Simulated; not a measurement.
# LiPtCr2, a composed functional: a self-consistent calculation at fixed positions

Program: an electronic-structure code (development build), plane waves with its own PAW datasets. The cell is a known structure type with other elements put in, then strained and with its atoms displaced. It was generated, and needn't be a real material.

## Input

Lengths are in Å, energies in eV and positions fractional. Keys for the starting density, mixing and convergence are left out.

```yaml
crystal:
  lattice:
    - [0.033258, 2.78254, 2.828197]
    - [2.787819, 0.031686, 2.82977]
    - [2.73732, 2.733613, 0.082185]
  atoms:
    - { symbol: Li, position: [0.98988, 0.991459, 0.002392] }
    - { symbol: Pt, position: [0.519631, 0.485208, 0.497831] }
    - { symbol: Cr, position: [0.259798, 0.244655, 0.26348] }
    - { symbol: Cr, position: [0.777548, 0.721951, 0.744153] }
kpoints:
  mp_grid: { grid: [6, 6, 6], shift: [0.5, 0.0, 0.0] }
magnetization:
  spin_polarized: false
scf:
  occupations: { method: fermi_dirac, width: 0.0126 }
  lower_state_search: "off"
hamiltonian:
  pseudopotentials: { kind: paw }
  xc: { exchange: { rpbe: 0.45, slater: 0.55 }, correlation: pbe }
basis:
  ecutwfc: 420
```

## Result

- Free energy: -19197.1976 eV per cell, -4799.2994 eV per atom (its zero depends on the PAW datasets)
- Energy extrapolated to zero smearing: -19197.1964 eV per cell
- Valence electrons: 49
- k-points at the start of the run: 108
- Spin: not polarised

Electrons near each atom are the smooth valence density's integral over a sphere (radii in Å: Li 1.40, Pt 1.40, Cr 1.40). The spheres may overlap, only waves up to 11 Å⁻¹ are summed, and the values aren't ionic charges.

| Atom | Electrons |
|---|---|
| Li 1 | 4.16 |
| Pt 2 | 17.82 |
| Cr 3 | 14.27 |
| Cr 4 | 14.28 |

Long-wave Fourier components of the smooth valence density, as its integral over the cell times exp(-iG·r), in electrons:

| h k l | d, Å | Re | Im |
|---|---|---|---|
| 1 1 1 | 3.241 | -7.99 | 0.35 |
| 0 1 0 | 3.192 | -10.7 | -1.10 |
| 1 0 0 | 3.190 | -8.18 | 1.40 |
| 0 0 1 | 3.115 | -10.3 | -0.15 |
| 1 1 0 | 2.786 | -6.01 | 0.13 |
| 0 1 1 | 2.745 | -5.82 | -0.29 |
| 1 0 1 | 2.741 | -5.86 | 1.50 |
| 1 2 1 | 1.986 | 20.5 | 1.58 |
| 2 1 1 | 1.983 | 20.4 | -2.61 |
| 1 -1 0 | 1.946 | 19.6 | -4.05 |
| 1 1 2 | 1.933 | 19.8 | -0.65 |
| 1 0 -1 | 1.926 | 19.6 | -1.85 |
| 0 1 -1 | 1.926 | 19.7 | 2.18 |
| 2 2 1 | 1.702 | -4.18 | 0.55 |

This state isn't known to be the ground state.
